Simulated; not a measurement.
# Sc2Ge2Au2, r2SCAN: a self-consistent calculation at fixed positions

Program: an electronic-structure code (development build), plane waves with its own PAW datasets. The cell is disordered. It was generated, and needn't be a real material.

## Input

Lengths are in Å, energies in eV and positions fractional. Keys for the starting density, mixing and convergence are left out.

```yaml
crystal:
  lattice:
    - [5.55843, 0.375365, -0.112199]
    - [0.414342, 4.517251, 0.309957]
    - [0.403963, 0.125309, 4.750841]
  atoms:
    - { symbol: Sc, position: [0.516919, 0.852404, 0.547365] }
    - { symbol: Sc, position: [0.994078, 0.909556, 0.625164] }
    - { symbol: Ge, position: [0.304564, 0.384358, 0.782023] }
    - { symbol: Ge, position: [0.288255, 0.380649, 0.286519] }
    - { symbol: Au, position: [0.833971, 0.463978, 0.205607] }
    - { symbol: Au, position: [0.263926, 0.905881, 0.076036] }
kpoints:
  mp_grid: { grid: [4, 4, 4], shift: [0.0, 0.5, 0.0] }
magnetization:
  spin_polarized: false
scf:
  occupations: { method: fermi_dirac }
  lower_state_search: "off"
hamiltonian:
  pseudopotentials: { kind: paw }
  xc: r2scan
basis:
  ecutwfc: 500
```

## Result

- Free energy: -39213.2976 eV per cell, -6535.5496 eV per atom (its zero depends on the PAW datasets)
- Energy extrapolated to zero smearing: -39213.2252 eV per cell
- Valence electrons: 88
- k-points at the start of the run: 32
- Spin: not polarised

Electrons near each atom are the smooth valence density's integral over a sphere (radii in Å: Sc 1.40, Ge 1.40, Au 1.40). The spheres may overlap, only waves up to 11 Å⁻¹ are summed, and the values aren't ionic charges.

| Atom | Electrons |
|---|---|
| Sc 1 | 9.71 |
| Sc 2 | 9.56 |
| Ge 3 | 13.37 |
| Ge 4 | 13.44 |
| Au 5 | 17.85 |
| Au 6 | 18.21 |

Long-wave Fourier components of the smooth valence density, as the integral over the cell of the density times exp(-iG·r), in electrons:

| h k l | d, Å | Re | Im |
|---|---|---|---|
| 1 0 0 | 5.496 | -0.28 | -24.3 |
| 0 0 1 | 4.739 | 3.55 | -13.5 |
| 0 1 0 | 4.471 | -7.53 | 0.46 |
| 1 1 0 | 3.757 | -5.72 | -7.07 |
| 1 0 1 | 3.683 | 7.11 | -13.4 |
| 1 0 -1 | 3.502 | -2.06 | -4.98 |
| 0 1 1 | 3.414 | -5.72 | 10.2 |
| 1 -1 0 | 3.238 | 3.12 | -6.25 |
| 1 1 1 | 3.120 | -12.8 | -6.36 |
| 0 1 -1 | 3.111 | 1.89 | -13.4 |
| 1 1 -1 | 2.795 | 20.7 | -13.7 |
| 2 0 0 | 2.748 | -19.8 | 20.5 |
| 1 -1 -1 | 2.721 | 1.31 | -25.5 |
| 1 -1 1 | 2.628 | -18.1 | 0.70 |

This state isn't known to be the ground state.
